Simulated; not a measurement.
# YP2, a composed functional: a self-consistent calculation at fixed positions

Program: an electronic-structure code (development build), plane waves with its own PAW datasets. The cell is a known structure type with other elements put in, at an estimated volume, with no exact symmetry. It was generated, and needn't be a real material.

## Input

Lengths are in Å, energies in eV and positions fractional. Keys for the starting density, mixing and convergence are left out.

```yaml
crystal:
  lattice:
    - [-0.06924007, 4.18664823, 0.15055524]
    - [4.30207165, -0.06924007, -0.02107949]
    - [2.13415346, 1.93201942, -3.63057966]
  atoms:
    - { symbol: "Y", position: [0.963337, 0.984501, 0.006065] }
    - { symbol: P, position: [0.415275, 0.420672, 0.224847] }
    - { symbol: P, position: [0.642541, 0.620688, 0.753976] }
kpoints:
  mp_grid: { grid: [5, 5, 5], shift: [0.5, 0.0, 0.5] }
magnetization:
  spin_polarized: false
scf:
  occupations: { method: fermi_dirac }
  lower_state_search: "off"
hamiltonian:
  pseudopotentials: { kind: paw }
  xc:
    exchange: { pbe: { weight: 1.0, kappa: 0.738, mu: 0.1628 } }
    correlation: pbe
basis:
  ecutwfc: 420
```

## Result

- Free energy: -5302.4353 eV per cell, -1767.4784 eV per atom (its zero depends on the PAW datasets)
- Energy extrapolated to zero smearing: -5302.4039 eV per cell
- Valence electrons: 21
- k-points at the start of the run: 63
- Spin: not polarised

Electrons near each atom are the smooth valence density's integral over a sphere (radii in Å: Y 1.40, P 1.39). The spheres may overlap, only waves up to 11 Å⁻¹ are summed, and the values aren't ionic charges.

| Atom | Electrons |
|---|---|
| Y 1 | 8.85 |
| P 2 | 5.17 |
| P 3 | 5.19 |

Long-wave Fourier components of the smooth valence density, as its integral over the cell times exp(-iG·r), in electrons:

| h k l | d, Å | Re | Im |
|---|---|---|---|
| 1 0 0 | 3.749 | 2.41 | 2.29 |
| 0 1 1 | 3.728 | 3.04 | 0.63 |
| 0 1 0 | 3.702 | 2.24 | 1.23 |
| 0 0 1 | 3.688 | 6.69 | -0.24 |
| 1 0 1 | 3.531 | 2.55 | 1.65 |
| 1 -1 0 | 3.046 | 8.99 | 0.53 |
| 1 1 1 | 2.949 | 8.18 | 0.67 |
| 1 -1 -1 | 2.417 | 4.04 | 0.67 |
| 1 1 0 | 2.354 | 4.07 | 1.02 |
| 1 -1 1 | 2.286 | 4.07 | 0.34 |
| 1 1 2 | 2.256 | 3.52 | 0.86 |
| 1 0 -1 | 2.187 | 3.74 | 0.73 |
| 0 2 1 | 2.150 | 4.35 | 0.29 |
| 0 1 2 | 2.142 | 3.84 | 0.07 |

This state isn't known to be the ground state.
